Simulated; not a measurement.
# Tl2F2Bi2S4, r2SCAN: a self-consistent calculation at fixed positions

Program: an electronic-structure code (development build), plane waves with its own PAW datasets. The cell is a known structure type with other elements put in, then strained and with its atoms displaced. It was generated, and needn't be a real material.

## Input

Lengths are in Å, energies in eV and positions fractional. Keys for the starting density, mixing and convergence are left out.

```yaml
crystal:
  lattice:
    - [4.003281, 0.010515, 0.033862]
    - [0.010515, 3.991299, 0.03357]
    - [0.114677, 0.113688, 13.79654]
  atoms:
    - { symbol: Tl, position: [0.221716, 0.227263, 0.08376] }
    - { symbol: Tl, position: [0.692369, 0.763541, 0.894599] }
    - { symbol: F, position: [0.708821, 0.280612, 0.996222] }
    - { symbol: F, position: [0.210029, 0.81739, 0.003951] }
    - { symbol: Bi, position: [0.250598, 0.271592, 0.637581] }
    - { symbol: Bi, position: [0.722594, 0.763303, 0.386551] }
    - { symbol: S, position: [0.276394, 0.278424, 0.380198] }
    - { symbol: S, position: [0.758729, 0.796768, 0.653079] }
    - { symbol: S, position: [0.247857, 0.258244, 0.804607] }
    - { symbol: S, position: [0.711358, 0.659276, 0.183247] }
kpoints:
  mp_grid: { grid: [5, 5, 2], shift: [0.0, 0.0, 0.5] }
magnetization:
  spin_polarized: false
scf:
  occupations: { method: fermi_dirac }
  lower_state_search: "off"
hamiltonian:
  pseudopotentials: { kind: paw }
  xc: r2scan
basis:
  ecutwfc: 500
```

## Result

- Free energy: -52982.2360 eV per cell, -5298.2236 eV per atom (its zero depends on the PAW datasets)
- Energy extrapolated to zero smearing: -52982.1755 eV per cell
- Valence electrons: 94
- k-points at the start of the run: 25
- Spin: not polarised

Electrons near each atom are the smooth valence density's integral over a sphere (radii in Å: Tl 1.40, F 0.96, Bi 1.40, S 1.32). The spheres may overlap, only waves up to 11 Å⁻¹ are summed, and the values aren't ionic charges.

| Atom | Electrons |
|---|---|
| Tl 1 | 11.23 |
| Tl 2 | 11.17 |
| F 3 | 6.73 |
| F 4 | 6.77 |
| Bi 5 | 12.82 |
| Bi 6 | 12.60 |
| S 7 | 5.29 |
| S 8 | 5.28 |
| S 9 | 5.39 |
| S 10 | 5.07 |

Long-wave Fourier components of the smooth valence density, as its integral over the cell times exp(-iG·r), in electrons:

| h k l | d, Å | Re | Im |
|---|---|---|---|
| 0 0 1 | 13.794 | 11.1 | 3.93 |
| 0 0 2 | 6.897 | 12.5 | 0.82 |
| 0 0 3 | 4.598 | 22.6 | -7.29 |
| 1 0 0 | 4.003 | -4.64 | -0.61 |
| 0 1 0 | 3.991 | 0.99 | -1.04 |
| 1 0 1 | 3.861 | 5.54 | -1.24 |
| 0 1 1 | 3.851 | 7.48 | -0.16 |
| 1 0 -1 | 3.827 | -5.20 | -0.81 |
| 0 1 -1 | 3.817 | -3.05 | -2.53 |
| 1 0 2 | 3.487 | -21.4 | -5.94 |
| 0 1 2 | 3.479 | -18.1 | 0.97 |
| 0 0 4 | 3.448 | -21.7 | 4.71 |
| 1 0 -2 | 3.437 | 21.5 | 5.42 |
| 0 1 -2 | 3.430 | 24.4 | -1.38 |

This state isn't known to be the ground state.
